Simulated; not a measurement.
# IrCs2Cl6, PBE: a self-consistent calculation at fixed positions

Program: an electronic-structure code (development build), plane waves with its own PAW datasets. The cell is a known structure type with other elements put in, at an estimated volume. It was generated, and needn't be a real material.

## Input

Lengths are in Å, energies in eV and positions fractional. Keys for the starting density, mixing and convergence are left out.

```yaml
crystal:
  lattice:
    - [0.0, 5.33701737, 5.33701737]
    - [5.33701737, 0.0, 5.33701737]
    - [5.33701737, 5.33701737, 0.0]
  atoms:
    - { symbol: Ir, position: [0.0, 0.0, 0.0], spin: 1.0 }
    - { symbol: Cs, position: [0.25, 0.25, 0.25] }
    - { symbol: Cs, position: [0.75, 0.75, 0.75] }
    - { symbol: Cl, position: [0.779930008, 0.220069992, 0.220069992] }
    - { symbol: Cl, position: [0.220069992, 0.779930008, 0.779930008] }
    - { symbol: Cl, position: [0.220069992, 0.779930008, 0.220069992] }
    - { symbol: Cl, position: [0.779930008, 0.220069992, 0.779930008] }
    - { symbol: Cl, position: [0.220069992, 0.220069992, 0.779930008] }
    - { symbol: Cl, position: [0.779930008, 0.779930008, 0.220069992] }
kpoints:
  mp_grid: { grid: [3, 3, 3], shift: [0.0, 0.0, 0.0] }
magnetization:
  spin_polarized: true
scf:
  occupations: { method: fermi_dirac }
hamiltonian:
  pseudopotentials: { kind: paw }
  xc: pbe
basis:
  ecutwfc: 420
```

## Result

- Free energy: -29765.1227 eV per cell, -3307.2359 eV per atom (its zero depends on the PAW datasets)
- Energy extrapolated to zero smearing: -29765.0184 eV per cell
- Valence electrons: 77
- k-points at the start of the run: 4
- Spin: collinear
- Total spin moment of the cell: about 0.8 μB

Electrons near each atom are the smooth valence density's integral over a sphere (radii in Å: Ir 1.40, Cs 1.40, Cl 1.28). The spheres may overlap, only waves up to 11 Å⁻¹ are summed, and the values aren't ionic charges. The spin moments are the program's own, from other spheres that don't overlap.

| Atom | Electrons | Spin moment, μB |
|---|---|---|
| Ir 1 | 15.98 | 0.44 |
| Cs 2 | 6.67 | 0.00 |
| Cs 3 | 6.67 | 0.00 |
| Cl 4 | 6.22 | 0.03 |
| Cl 5 | 6.22 | 0.03 |
| Cl 6 | 6.22 | 0.03 |
| Cl 7 | 6.22 | 0.03 |
| Cl 8 | 6.22 | 0.03 |
| Cl 9 | 6.22 | 0.03 |

Long-wave Fourier components of the smooth valence density, as its integral over the cell times exp(-iG·r), in electrons:

| h k l | d, Å | Re | Im |
|---|---|---|---|
| 0 0 1 | 6.163 | 21.3 | 0.00 |
| 0 1 0 | 6.163 | 21.3 | 0.00 |
| 1 0 0 | 6.163 | 21.3 | 0.00 |
| 1 1 1 | 6.163 | 21.3 | 0.00 |
| 0 1 1 | 5.337 | 13.9 | 0.00 |
| 1 0 1 | 5.337 | 13.9 | 0.00 |
| 1 1 0 | 5.337 | 13.9 | 0.00 |
| 1 2 1 | 3.774 | 12.5 | 0.00 |
| 2 1 1 | 3.774 | 12.5 | 0.00 |
| 0 1 -1 | 3.774 | 12.5 | 0.00 |
| 1 0 -1 | 3.774 | 12.5 | 0.00 |
| 1 1 2 | 3.774 | 12.5 | 0.00 |
| 1 -1 0 | 3.774 | 12.5 | 0.00 |
| 0 1 2 | 3.218 | 9.15 | 0.00 |

This state isn't known to be the ground state.
